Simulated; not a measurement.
# RhBaO3, revPBE: a self-consistent calculation at fixed positions

Program: an electronic-structure code (development build), plane waves with its own PAW datasets. The cell is a known structure type with other elements put in, at an estimated volume. It was generated, and needn't be a real material.

## Input

Lengths are in Å, energies in eV and positions fractional. Keys for the starting density, mixing and convergence are left out.

```yaml
crystal:
  lattice:
    - [4.111554, 0.0, 0.0]
    - [0.0, 4.111554, 0.0]
    - [0.0, 0.0, 4.111554]
  atoms:
    - { symbol: Rh, position: [0.0, 0.0, 0.0] }
    - { symbol: Ba, position: [0.5, 0.5, 0.5] }
    - { symbol: O, position: [0.5, 0.0, 0.0] }
    - { symbol: O, position: [0.0, 0.5, 0.0] }
    - { symbol: O, position: [0.0, 0.0, 0.5] }
kpoints:
  mp_grid: { grid: [5, 5, 5], shift: [0.0, 0.0, 0.0] }
magnetization:
  spin_polarized: false
scf:
  occupations: { method: fermi_dirac }
  lower_state_search: "off"
hamiltonian:
  pseudopotentials: { kind: paw }
  xc: revpbe
basis:
  ecutwfc: 420
```

## Result

- Free energy: -14070.8182 eV per cell, -2814.1636 eV per atom (its zero depends on the PAW datasets)
- Energy extrapolated to zero smearing: -14070.7075 eV per cell
- Valence electrons: 45
- k-points at the start of the run: 10
- Spin: not polarised

Electrons near each atom are the smooth valence density's integral over a sphere (radii in Å: Rh 1.40, Ba 1.40, O 0.95). The spheres may overlap, only waves up to 11 Å⁻¹ are summed, and the values aren't ionic charges.

| Atom | Electrons |
|---|---|
| Rh 1 | 16.41 |
| Ba 2 | 7.39 |
| O 3 | 5.61 |
| O 4 | 5.61 |
| O 5 | 5.61 |

Long-wave Fourier components of the smooth valence density, as the integral over the cell of the density times exp(-iG·r), in electrons:

| h k l | d, Å | Re | Im |
|---|---|---|---|
| 0 0 1 | 4.112 | 12.6 | 0.00 |
| 0 1 0 | 4.112 | 12.6 | 0.00 |
| 1 0 0 | 4.112 | 12.6 | 0.00 |
| 0 1 1 | 2.907 | 9.05 | 0.00 |
| 0 1 -1 | 2.907 | 9.05 | 0.00 |
| 1 0 1 | 2.907 | 9.05 | 0.00 |
| 1 0 -1 | 2.907 | 9.05 | 0.00 |
| 1 1 0 | 2.907 | 9.05 | 0.00 |
| 1 -1 0 | 2.907 | 9.05 | 0.00 |
| 1 1 1 | 2.374 | -4.63 | 0.00 |
| 1 1 -1 | 2.374 | -4.63 | 0.00 |
| 1 -1 1 | 2.374 | -4.63 | 0.00 |
| 1 -1 -1 | 2.374 | -4.63 | 0.00 |
| 0 0 2 | 2.056 | 17.3 | 0.00 |

This state isn't known to be the ground state.
